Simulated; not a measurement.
# F4P2N2, r2SCAN: a self-consistent calculation at fixed positions

Program: an electronic-structure code (development build), plane waves with its own PAW datasets. The cell is a slab in vacuum. It was generated, and needn't be a real material.

## Input

Lengths are in Å, energies in eV and positions fractional. Keys for the starting density, mixing and convergence are left out.

```yaml
crystal:
  lattice:
    - [4.81664, 0.0, 0.0]
    - [0.1515, -5.12269, 0.0]
    - [0.0, 0.0, 14.091904]
  atoms:
    - { symbol: F, position: [0.920358, 0.875709, 0.037058] }
    - { symbol: F, position: [0.451418, 0.307378, 0.087943] }
    - { symbol: F, position: [0.988855, 0.965213, 0.284346] }
    - { symbol: F, position: [0.463066, 0.660212, 0.171312] }
    - { symbol: P, position: [0.047694, 0.253045, 0.266348] }
    - { symbol: P, position: [0.534115, 0.387504, 0.183456] }
    - { symbol: "N", position: [0.841243, 0.365562, 0.203555] }
    - { symbol: "N", position: [0.337921, 0.270917, 0.256182] }
kpoints:
  mp_grid: { grid: [4, 4, 1], shift: [0.0, 0.5, 0.0] }
magnetization:
  spin_polarized: false
scf:
  occupations: { method: fermi_dirac }
  lower_state_search: "off"
hamiltonian:
  pseudopotentials: { kind: paw }
  xc: r2scan
basis:
  ecutwfc: 500
```

## Result

- Free energy: -5522.9806 eV per cell, -690.3726 eV per atom (its zero depends on the PAW datasets)
- Energy extrapolated to zero smearing: -5522.8596 eV per cell
- Valence electrons: 48
- k-points at the start of the run: 8
- Spin: not polarised

Electrons near each atom are the smooth valence density's integral over a sphere (radii in Å: F 0.96, P 1.39, N 1.02). The spheres may overlap, only waves up to 11 Å⁻¹ are summed, and the values aren't ionic charges.

| Atom | Electrons |
|---|---|
| F 1 | 6.49 |
| F 2 | 6.91 |
| F 3 | 6.86 |
| F 4 | 6.96 |
| P 5 | 8.98 |
| P 6 | 10.99 |
| N 7 | 5.68 |
| N 8 | 5.73 |

Long-wave Fourier components of the smooth valence density, as the integral over the cell of the density times exp(-iG·r), in electrons:

| h k l | d, Å | Re | Im |
|---|---|---|---|
| 0 0 1 | 14.092 | 17.3 | -36.5 |
| 0 0 2 | 7.046 | -15.6 | -16.1 |
| 0 1 0 | 5.123 | -0.68 | -7.44 |
| 1 0 0 | 4.814 | -0.06 | -0.12 |
| 0 1 1 | 4.814 | -10.3 | 3.01 |
| 0 1 -1 | 4.814 | 6.24 | -2.06 |
| 0 0 3 | 4.697 | -2.67 | 6.15 |
| 1 0 1 | 4.556 | -5.98 | 3.06 |
| 1 0 -1 | 4.556 | -2.70 | 1.25 |
| 0 1 2 | 4.143 | 2.25 | 15.9 |
| 0 1 -2 | 4.143 | 5.07 | -0.26 |
| 1 0 2 | 3.975 | 0.73 | 14.1 |
| 1 0 -2 | 3.975 | -1.45 | -7.64 |
| 1 1 0 | 3.561 | 10.8 | 6.84 |

This state isn't known to be the ground state.
